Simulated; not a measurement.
# SbCl4, LDA: a self-consistent calculation at fixed positions

Program: an electronic-structure code (development build), plane waves with its own PAW datasets. The system is an isolated atom, molecule or cluster in a periodic box.

## Input

Lengths are in Å, energies in eV and positions fractional. Keys for the starting density, mixing and convergence are left out.

```yaml
crystal:
  lattice:
    - [13.733046, 0.0, 0.0]
    - [0.0, 14.269176, 0.0]
    - [0.0, 0.0, 13.998043]
  atoms:
    - { symbol: Sb, position: [0.544845097, 0.516165693, 0.54041349] }
    - { symbol: Cl, position: [0.614889356, 0.629358965, 0.622179901] }
    - { symbol: Cl, position: [0.385110644, 0.516869666, 0.56692231] }
    - { symbol: Cl, position: [0.608874214, 0.370641035, 0.586227336] }
    - { symbol: Cl, position: [0.571962995, 0.531855038, 0.377820099] }
kpoints:
  mp_grid: { grid: [1, 1, 1], shift: [0.0, 0.0, 0.0] }
magnetization:
  spin_polarized: true
scf:
  occupations: { method: fermi_dirac }
hamiltonian:
  pseudopotentials: { kind: paw }
  xc: lda
basis:
  ecutwfc: 420
```

## Result

- Free energy: -10513.6164 eV per cell, -2102.7233 eV per atom (its zero depends on the PAW datasets)
- Energy extrapolated to zero smearing: -10513.5471 eV per cell
- Valence electrons: 43
- k-points at the start of the run: 1
- Spin: collinear, with every site's spin moment under 0.01 μB

Electrons near each atom are the smooth valence density's integral over a sphere (radii in Å: Sb 1.40, Cl 1.28). The spheres may overlap, only waves up to 11 Å⁻¹ are summed, and the values aren't ionic charges.

| Atom | Electrons |
|---|---|
| Sb 1 | 13.44 |
| Cl 2 | 6.26 |
| Cl 3 | 6.24 |
| Cl 4 | 6.17 |
| Cl 5 | 6.18 |

Long-wave Fourier components of the smooth valence density, as its integral over the cell times exp(-iG·r), in electrons:

| h k l | d, Å | Re | Im |
|---|---|---|---|
| 0 1 0 | 14.269 | -37.1 | 3.48 |
| 0 0 1 | 13.998 | -35.7 | 9.86 |
| 1 0 0 | 13.733 | -35.4 | 11.3 |
| 0 1 1 | 9.993 | 30.6 | -9.38 |
| 0 1 -1 | 9.993 | 31.7 | 4.88 |
| 1 1 0 | 9.895 | 30.3 | -11.1 |
| 1 -1 0 | 9.895 | 31.5 | -5.31 |
| 1 0 1 | 9.803 | 27.2 | -15.8 |
| 1 0 -1 | 9.803 | 31.9 | -1.26 |
| 1 1 1 | 8.080 | -25.0 | 13.3 |
| 1 1 -1 | 8.080 | -27.1 | 3.01 |
| 1 -1 1 | 8.080 | -25.7 | 9.69 |
| 1 -1 -1 | 8.080 | -26.7 | -1.14 |
| 0 2 0 | 7.135 | 23.9 | -6.30 |

This state isn't known to be the ground state.
